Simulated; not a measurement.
# Au2Rb2Cd6, a composed functional: a self-consistent calculation at fixed positions

Program: an electronic-structure code (development build), plane waves with its own PAW datasets. The cell is a known structure type with other elements put in, at an estimated volume. It was generated, and needn't be a real material.

## Input

Lengths are in Å, energies in eV and positions fractional. Keys for the starting density, mixing and convergence are left out.

```yaml
crystal:
  lattice:
    - [3.037196, 3.572557, 5.316418]
    - [3.037196, -3.572557, 5.316418]
    - [7.859446, 0.0, 0.0]
  atoms:
    - { symbol: Au, position: [0.0, 0.0, 0.0] }
    - { symbol: Au, position: [0.5, 0.5, 0.5] }
    - { symbol: Rb, position: [0.7328, 0.7328, 0.7643] }
    - { symbol: Rb, position: [0.2672, 0.2672, 0.2357] }
    - { symbol: Cd, position: [0.27012, 0.80132, 0.18228] }
    - { symbol: Cd, position: [0.19868, 0.72988, 0.81772] }
    - { symbol: Cd, position: [0.72988, 0.19868, 0.81772] }
    - { symbol: Cd, position: [0.80132, 0.27012, 0.18228] }
    - { symbol: Cd, position: [0.71716, 0.71716, 0.35074] }
    - { symbol: Cd, position: [0.28284, 0.28284, 0.64926] }
kpoints:
  mp_grid: { grid: [3, 3, 3], shift: [0.0, 0.0, 0.5] }
magnetization:
  spin_polarized: false
scf:
  occupations: { method: gaussian, width: 0.2294 }
  lower_state_search: "off"
hamiltonian:
  pseudopotentials: { kind: paw }
  xc: { exchange: rpw86, correlation: lyp }
basis:
  ecutwfc: 420
```

## Result

- Free energy: -82824.1888 eV per cell, -8282.4189 eV per atom (its zero depends on the PAW datasets)
- Energy extrapolated to zero smearing: -82824.1380 eV per cell
- Valence electrons: 176
- k-points at the start of the run: 10
- Spin: not polarised

Electrons near each atom are the smooth valence density's integral over a sphere (radii in Å: Au 1.40, Rb 1.40, Cd 1.40). The spheres may overlap, only waves up to 11 Å⁻¹ are summed, and the values aren't ionic charges.

| Atom | Electrons |
|---|---|
| Au 1 | 18.34 |
| Au 2 | 18.13 |
| Rb 3 | 7.46 |
| Rb 4 | 7.46 |
| Cd 5 | 18.89 |
| Cd 6 | 18.89 |
| Cd 7 | 18.89 |
| Cd 8 | 18.89 |
| Cd 9 | 18.93 |
| Cd 10 | 18.93 |

Long-wave Fourier components of the smooth valence density, as its integral over the cell times exp(-iG·r), in electrons:

| h k l | d, Å | Re | Im |
|---|---|---|---|
| 0 0 1 | 6.824 | 9.85 | 0.00 |
| 0 1 0 | 5.931 | -2.05 | 0.00 |
| 1 0 0 | 5.931 | -2.05 | 0.00 |
| 1 1 1 | 5.821 | 7.82 | 0.00 |
| 1 1 0 | 5.316 | 50.1 | 0.00 |
| 0 1 1 | 5.253 | 51.9 | 0.00 |
| 1 0 1 | 5.253 | 51.9 | 0.00 |
| 0 1 -1 | 3.966 | 22.1 | 0.00 |
| 1 0 -1 | 3.966 | 22.1 | 0.00 |
| 1 1 2 | 3.876 | 2.22 | 0.00 |
| 1 -1 0 | 3.573 | 8.11 | 0.00 |
| 1 2 1 | 3.543 | 5.22 | 0.00 |
| 2 1 1 | 3.543 | 5.22 | 0.00 |
| 1 1 -1 | 3.446 | 67.3 | 0.00 |

This state isn't known to be the ground state.
